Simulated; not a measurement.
# TaF3, PBE: a self-consistent calculation at fixed positions

Program: an electronic-structure code (development build), plane waves with its own PAW datasets. The cell is strained, with displaced atoms. It was generated, and needn't be a real material.

## Input

Lengths are in Å, energies in eV and positions fractional. Keys for the starting density, mixing and convergence are left out.

```yaml
crystal:
  lattice:
    - [3.877495, 0.001073, -0.111364]
    - [0.001073, 3.866482, 0.092476]
    - [-0.111364, 0.092476, 4.01207]
  atoms:
    - { symbol: Ta, position: [0.009751, 0.998779, 0.990647] }
    - { symbol: F, position: [0.496319, 0.000695, 0.993872] }
    - { symbol: F, position: [0.001955, 0.497407, 0.000502] }
    - { symbol: F, position: [0.000471, 0.990497, 0.495496] }
kpoints:
  mp_grid: { grid: [5, 5, 5], shift: [0.5, 0.5, 0.5] }
magnetization:
  spin_polarized: false
scf:
  occupations: { method: fermi_dirac }
  lower_state_search: "off"
hamiltonian:
  pseudopotentials: { kind: paw }
  xc: pbe
basis:
  ecutwfc: 420
```

## Result

- Free energy: -12357.8205 eV per cell, -3089.4551 eV per atom (its zero depends on the PAW datasets)
- Energy extrapolated to zero smearing: -12357.7551 eV per cell
- Valence electrons: 34
- k-points at the start of the run: 63
- Spin: not polarised

Electrons near each atom are the smooth valence density's integral over a sphere (radii in Å: Ta 1.40, F 0.96). The spheres may overlap, only waves up to 11 Å⁻¹ are summed, and the values aren't ionic charges.

| Atom | Electrons |
|---|---|
| Ta 1 | 12.19 |
| F 2 | 6.85 |
| F 3 | 6.85 |
| F 4 | 6.80 |

Long-wave Fourier components of the smooth valence density, as its integral over the cell times exp(-iG·r), in electrons:

| h k l | d, Å | Re | Im |
|---|---|---|---|
| 0 0 1 | 4.004 | 14.6 | 0.54 |
| 1 0 0 | 3.873 | 14.4 | -0.74 |
| 0 1 0 | 3.863 | 14.4 | 0.30 |
| 1 0 -1 | 2.866 | 0.94 | -0.56 |
| 0 1 1 | 2.848 | 0.95 | 0.06 |
| 1 1 0 | 2.739 | 0.75 | -0.15 |
| 1 -1 0 | 2.732 | 0.72 | -0.73 |
| 0 1 -1 | 2.717 | 0.68 | -0.79 |
| 1 0 1 | 2.708 | 0.68 | -0.54 |
| 1 -1 -1 | 2.337 | -9.09 | -0.03 |
| 1 1 -1 | 2.267 | -9.01 | -0.58 |
| 1 1 1 | 2.253 | -8.94 | -0.62 |
| 1 -1 1 | 2.183 | -8.83 | -0.05 |
| 0 0 2 | 2.002 | 15.5 | 0.93 |

This state isn't known to be the ground state.
